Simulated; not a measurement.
# F6PtK2Cl, HSE06: a self-consistent calculation at fixed positions

Program: an electronic-structure code (development build), plane waves with its own PAW datasets. The cell is a crystal's, with a point defect. It was generated, and needn't be a real material.

## Input

Lengths are in Å, energies in eV and positions fractional. Keys for the starting density, mixing and convergence are left out.

```yaml
crystal:
  lattice:
    - [5.846124, 0.247509, 0.013411]
    - [-2.708713, 5.128589, -0.068433]
    - [0.010803, -0.057418, 4.848148]
  atoms:
    - { symbol: F, position: [0.121953, 0.83802, 0.255767] }
    - { symbol: F, position: [0.191958, 0.315622, 0.257119] }
    - { symbol: F, position: [0.720944, 0.87761, 0.249782] }
    - { symbol: F, position: [0.871926, 0.15536, 0.758645] }
    - { symbol: F, position: [0.276884, 0.146752, 0.76545] }
    - { symbol: F, position: [0.866382, 0.706105, 0.758648] }
    - { symbol: Pt, position: [0.009011, 0.002368, 0.009504] }
    - { symbol: K, position: [0.307935, 0.641144, 0.716138] }
    - { symbol: K, position: [0.673728, 0.331805, 0.26837] }
    - { symbol: Cl, position: [0.972877, 0.065123, 0.520644] }
kpoints:
  mp_grid: { grid: [2, 2, 3], shift: [0, 0, 0] }
magnetization:
  spin_polarized: false
scf:
  occupations: { method: fermi_dirac }
hamiltonian:
  pseudopotentials: { kind: paw }
  xc: hse06
total_charge: 1
basis:
  ecutwfc: 420
```

## Result

The hybrid ran on the mesh above. Its free energy and density were then corrected to a 4×4×4 mesh, by adding the change that a PBE run showed between the two meshes.

- Free energy: -21526.1619 eV per cell, -2152.6162 eV per atom (its zero depends on the PAW datasets)
- Valence electrons: 84
- k-points at the start of the run: 8
- Spin: not polarised

Electrons near each atom are the smooth valence density's integral over a sphere (radii in Å: F 0.96, Pt 1.40, K 1.40, Cl 1.28). The spheres may overlap, only waves up to 11 Å⁻¹ are summed, and the values aren't ionic charges.

| Atom | Electrons |
|---|---|
| F 1 | 6.80 |
| F 2 | 6.76 |
| F 3 | 6.82 |
| F 4 | 7.06 |
| F 5 | 6.83 |
| F 6 | 6.74 |
| Pt 7 | 18.04 |
| K 8 | 7.79 |
| K 9 | 7.79 |
| Cl 10 | 7.80 |

Long-wave Fourier components of the smooth valence density, as its integral over the cell times exp(-iG·r), in electrons:

| h k l | d, Å | Re | Im |
|---|---|---|---|
| 1 0 0 | 5.285 | 27.7 | -1.43 |
| 0 1 0 | 5.237 | 22.8 | -3.11 |
| 1 -1 0 | 4.924 | 24.9 | 2.10 |
| 0 0 1 | 4.847 | 7.55 | -0.55 |
| 0 1 -1 | 3.601 | 11.6 | 1.58 |
| 1 0 -1 | 3.584 | 4.92 | -2.69 |
| 1 0 1 | 3.560 | 12.4 | 1.56 |
| 0 1 1 | 3.516 | 7.88 | 0.00 |
| 1 -1 1 | 3.483 | 6.98 | -3.71 |
| 1 -1 -1 | 3.426 | 12.4 | -3.41 |
| 1 1 0 | 3.112 | 15.1 | 3.72 |
| 2 -1 0 | 2.916 | 14.2 | -2.65 |
| 1 -2 0 | 2.892 | 12.1 | 3.72 |
| 2 0 0 | 2.643 | -7.92 | 0.69 |

This state isn't known to be the ground state.
